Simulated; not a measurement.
# Pr2Te6Re2, r2SCAN: a self-consistent calculation at fixed positions

Program: an electronic-structure code (development build), plane waves with its own PAW datasets. The cell is a known structure type with other elements put in, at an estimated volume. It was generated, and needn't be a real material.

## Input

Lengths are in Å, energies in eV and positions fractional. Keys for the starting density, mixing and convergence are left out.

```yaml
crystal:
  lattice:
    - [7.629526, 0.0, 0.0]
    - [0.0, 3.733905, 0.0]
    - [-3.369177, 0.0, 9.69676]
  atoms:
    - { symbol: Pr, position: [0.3339, 0.3443, 0.30055] }
    - { symbol: Pr, position: [0.6661, 0.8443, 0.69945] }
    - { symbol: Te, position: [0.9392, 0.362, 0.1864] }
    - { symbol: Te, position: [0.0608, 0.862, 0.8136] }
    - { symbol: Te, position: [0.4835, 0.863, 0.1588] }
    - { symbol: Te, position: [0.5165, 0.363, 0.8412] }
    - { symbol: Te, position: [0.7177, 0.367, 0.497] }
    - { symbol: Te, position: [0.2823, 0.867, 0.503] }
    - { symbol: Re, position: [0.1151, 0.863, 0.0891] }
    - { symbol: Re, position: [0.8849, 0.363, 0.9109] }
kpoints:
  mp_grid: { grid: [3, 5, 2], shift: [0.0, 0.0, 0.0] }
magnetization:
  spin_polarized: false
scf:
  occupations: { method: fermi_dirac, width: 0.0764 }
  lower_state_search: standard
hamiltonian:
  pseudopotentials: { kind: paw }
  xc: r2scan
basis:
  ecutwfc: 500
```

## Result

- Free energy: -77628.5998 eV per cell, -7762.8600 eV per atom (its zero depends on the PAW datasets)
- Energy extrapolated to zero smearing: -77628.5319 eV per cell
- Valence electrons: 152
- k-points at the start of the run: 12
- Spin: not polarised

Electrons near each atom are the smooth valence density's integral over a sphere (radii in Å: Pr 1.40, Te 1.40, Re 1.40). The spheres may overlap, only waves up to 11 Å⁻¹ are summed, and the values aren't ionic charges.

| Atom | Electrons |
|---|---|
| Pr 1 | 10.78 |
| Pr 2 | 10.78 |
| Te 3 | 14.28 |
| Te 4 | 14.28 |
| Te 5 | 14.28 |
| Te 6 | 14.28 |
| Te 7 | 14.25 |
| Te 8 | 14.25 |
| Re 9 | 13.74 |
| Re 10 | 13.74 |

Long-wave Fourier components of the smooth valence density, as its integral over the cell times exp(-iG·r), in electrons:

| h k l | d, Å | Re | Im |
|---|---|---|---|
| 0 0 1 | 9.697 | 14.3 | 0.00 |
| 1 0 0 | 7.207 | 1.16 | 0.00 |
| 1 0 -1 | 6.985 | 40.3 | 0.00 |
| 1 0 1 | 5.045 | 1.80 | 0.00 |
| 0 0 2 | 4.848 | -7.06 | 0.00 |
| 1 0 -2 | 4.822 | 5.24 | 0.00 |
| 2 0 -1 | 3.811 | 23.8 | 0.00 |
| 2 0 0 | 3.603 | 12.2 | 0.00 |
| 1 0 2 | 3.523 | 0.87 | 0.00 |
| 2 0 -2 | 3.493 | -23.0 | 0.00 |
| 0 1 1 | 3.485 | -4.63 | 1.80 |
| 0 1 -1 | 3.485 | 4.63 | -1.80 |
| 1 0 -3 | 3.394 | 7.21 | 0.00 |
| 1 1 0 | 3.315 | 22.3 | -21.5 |

This state isn't known to be the ground state.
